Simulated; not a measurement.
# Cr2Ca2F12, PBE +U: a self-consistent calculation at fixed positions

Program: an electronic-structure code (development build), plane waves with its own PAW datasets. The cell matches entry 1525280 of the Crystallography Open Database, at 1.019 times its volume per atom.

## Input

Lengths are in Å, energies in eV and positions fractional. Keys for the starting density, mixing and convergence are left out.

```yaml
crystal:
  lattice:
    - [2.6847338, -1.55003126, 9.49451883]
    - [-2.6847338, 1.55003126, 4.74725942]
    - [2.6847338, 4.65009379, 0.0]
  atoms:
    - { symbol: Cr, position: [0.0, 0.0, 0.0] }
    - { symbol: Cr, position: [0.5, 0.0, 0.5] }
    - { symbol: Ca, position: [0.0, 0.5, 0.5] }
    - { symbol: Ca, position: [0.5, 0.5, 0.0] }
    - { symbol: F, position: [0.0725, 0.63, 0.1475] }
    - { symbol: F, position: [0.5725, 0.63, 0.6475] }
    - { symbol: F, position: [0.2775, 0.22, 0.6475] }
    - { symbol: F, position: [0.7775, 0.22, 0.1475] }
    - { symbol: F, position: [0.425, 0.925, 0.205] }
    - { symbol: F, position: [0.925, 0.925, 0.705] }
    - { symbol: F, position: [0.4275, 0.37, 0.3525] }
    - { symbol: F, position: [0.9275, 0.37, 0.8525] }
    - { symbol: F, position: [0.2225, 0.78, 0.8525] }
    - { symbol: F, position: [0.7225, 0.78, 0.3525] }
    - { symbol: F, position: [0.075, 0.075, 0.295] }
    - { symbol: F, position: [0.575, 0.075, 0.795] }
kpoints:
  mp_grid: { grid: [3, 4, 4], shift: [0.5, 0.5, 0.5] }
magnetization:
  spin_polarized: true
scf:
  occupations: { method: gaussian, width: 0.0799 }
hamiltonian:
  pseudopotentials: { kind: paw }
  xc: pbe
  hubbard: { projectors: atomic, sites: [{ species: Cr, l: d, u_eff: 6.67 }] }
total_charge: 1
basis:
  ecutwfc: 420
```

## Result

- Free energy: -20093.1712 eV per cell, -1255.8232 eV per atom (its zero depends on the PAW datasets)
- Energy extrapolated to zero smearing: -20093.1499 eV per cell
- Valence electrons: 131
- k-points at the start of the run: 24 (the crystal's symmetry wasn't imposed)
- Spin: collinear
- Total spin moment of the cell: about 3.0 μB

Electrons near each atom are the smooth valence density's integral over a sphere (radii in Å: Cr 1.40, Ca 1.40, F 0.96). The spheres may overlap, only waves up to 11 Å⁻¹ are summed, and the values aren't ionic charges. The spin moments are the program's own, from other spheres that don't overlap.

| Atom | Electrons | Spin moment, μB |
|---|---|---|
| Cr 1 | 14.08 | 2.02 |
| Cr 2 | 14.08 | 2.02 |
| Ca 3 | 8.42 | 0.00 |
| Ca 4 | 8.42 | 0.00 |
| F 5 | 6.64 | -0.16 |
| F 6 | 6.64 | -0.16 |
| F 7 | 6.64 | -0.16 |
| F 8 | 6.64 | -0.16 |
| F 9 | 6.64 | -0.16 |
| F 10 | 6.64 | -0.16 |
| F 11 | 6.64 | -0.16 |
| F 12 | 6.64 | -0.16 |
| F 13 | 6.64 | -0.16 |
| F 14 | 6.64 | -0.16 |
| F 15 | 6.64 | -0.16 |
| F 16 | 6.64 | -0.16 |

Long-wave Fourier components of the smooth valence density, as its integral over the cell times exp(-iG·r), in electrons:

| h k l | d, Å | Re | Im |
|---|---|---|---|
| 2 1 0 | 4.747 | 19.7 | 0.00 |
| 1 0 1 | 4.420 | 17.4 | 0.00 |
| 0 1 0 | 4.420 | 17.4 | 0.00 |
| 1 0 -1 | 4.420 | 17.4 | 0.00 |
| 1 1 -1 | 3.893 | 40.3 | 0.00 |
| 2 0 0 | 3.893 | 40.3 | 0.00 |
| 1 1 1 | 3.893 | 40.3 | 0.00 |
| 2 2 0 | 2.827 | 25.3 | 0.00 |
| 3 1 1 | 2.827 | 25.3 | 0.00 |
| 3 1 -1 | 2.827 | 25.3 | 0.00 |
| 1 -1 1 | 2.685 | -1.51 | 0.00 |
| 0 0 2 | 2.685 | -1.51 | 0.00 |
| 1 -1 -1 | 2.685 | -1.51 | 0.00 |
| 3 2 -1 | 2.429 | 0.42 | 0.00 |

This state isn't known to be the ground state.
